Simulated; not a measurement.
# K2F6Co2, PBE +U: a self-consistent calculation at fixed positions

Program: an electronic-structure code (development build), plane waves with its own PAW datasets. The cell matches entry 2310428 of the Crystallography Open Database, at 1.040 times its volume per atom.

## Input

Lengths are in Å, energies in eV and positions fractional. Keys for the starting density, mixing and convergence are left out.

```yaml
crystal:
  lattice:
    - [8.248012, 0.0, 0.0]
    - [0.0, 4.124006, 0.0]
    - [0.0, 0.0, 4.124006]
  atoms:
    - { symbol: K, position: [0.0, 0.0, 0.0] }
    - { symbol: K, position: [0.5, 0.0, 0.0] }
    - { symbol: F, position: [0.0, 0.5, 0.5] }
    - { symbol: F, position: [0.5, 0.5, 0.5] }
    - { symbol: F, position: [0.25, 0.0, 0.5] }
    - { symbol: F, position: [0.75, 0.0, 0.5] }
    - { symbol: F, position: [0.25, 0.5, 0.0] }
    - { symbol: F, position: [0.75, 0.5, 0.0] }
    - { symbol: Co, position: [0.25, 0.5, 0.5] }
    - { symbol: Co, position: [0.75, 0.5, 0.5] }
kpoints:
  mp_grid: { grid: [3, 5, 5], shift: [0.0, 0.0, 0.0] }
magnetization:
  spin_polarized: true
scf:
  occupations: { method: cold, width: 0.0327 }
hamiltonian:
  pseudopotentials: { kind: paw }
  xc: pbe
  hubbard:
    projectors: all-electron-ortho-atomic
    sites: [{ species: Co, l: d, u_eff: 6.77 }]
    double_counting: amf
basis:
  ecutwfc: 420
```

## Result

- Free energy: -18192.8901 eV per cell, -1819.2890 eV per atom (its zero depends on the PAW datasets)
- Energy extrapolated to zero smearing: -18192.8901 eV per cell
- Valence electrons: 94
- k-points at the start of the run: 38 (the crystal's symmetry wasn't imposed)
- Spin: collinear
- Total spin moment of the cell: about 0.0 μB

Electrons near each atom are the smooth valence density's integral over a sphere (radii in Å: K 1.40, F 0.96, Co 1.39). The spheres may overlap, only waves up to 11 Å⁻¹ are summed, and the values aren't ionic charges. The spin moments are the program's own, from other spheres that don't overlap.

| Atom | Electrons | Spin moment, μB |
|---|---|---|
| K 1 | 7.83 | 0.00 |
| K 2 | 7.83 | 0.00 |
| F 3 | 6.73 | 0.00 |
| F 4 | 6.73 | 0.00 |
| F 5 | 6.72 | -0.02 |
| F 6 | 6.72 | 0.02 |
| F 7 | 6.72 | -0.01 |
| F 8 | 6.72 | 0.01 |
| Co 9 | 16.28 | -0.88 |
| Co 10 | 16.28 | 0.88 |

Long-wave Fourier components of the smooth valence density, as its integral over the cell times exp(-iG·r), in electrons:

| h k l | d, Å | Re | Im |
|---|---|---|---|
| 0 0 1 | 4.124 | -27.7 | 0.00 |
| 0 1 0 | 4.124 | -27.7 | 0.00 |
| 2 0 0 | 4.124 | -27.7 | 0.00 |
| 0 1 1 | 2.916 | 23.4 | 0.00 |
| 0 1 -1 | 2.916 | 23.3 | 0.00 |
| 2 0 1 | 2.916 | 23.3 | 0.00 |
| 2 0 -1 | 2.916 | 23.4 | 0.00 |
| 2 1 0 | 2.916 | 23.3 | 0.00 |
| 2 -1 0 | 2.916 | 23.4 | 0.00 |
| 2 1 1 | 2.381 | 14.4 | 0.00 |
| 2 1 -1 | 2.381 | 14.4 | 0.00 |
| 2 -1 1 | 2.381 | 14.3 | 0.00 |
| 2 -1 -1 | 2.381 | 14.3 | 0.00 |
| 0 0 2 | 2.062 | 50.5 | 0.00 |

This state isn't known to be the ground state.
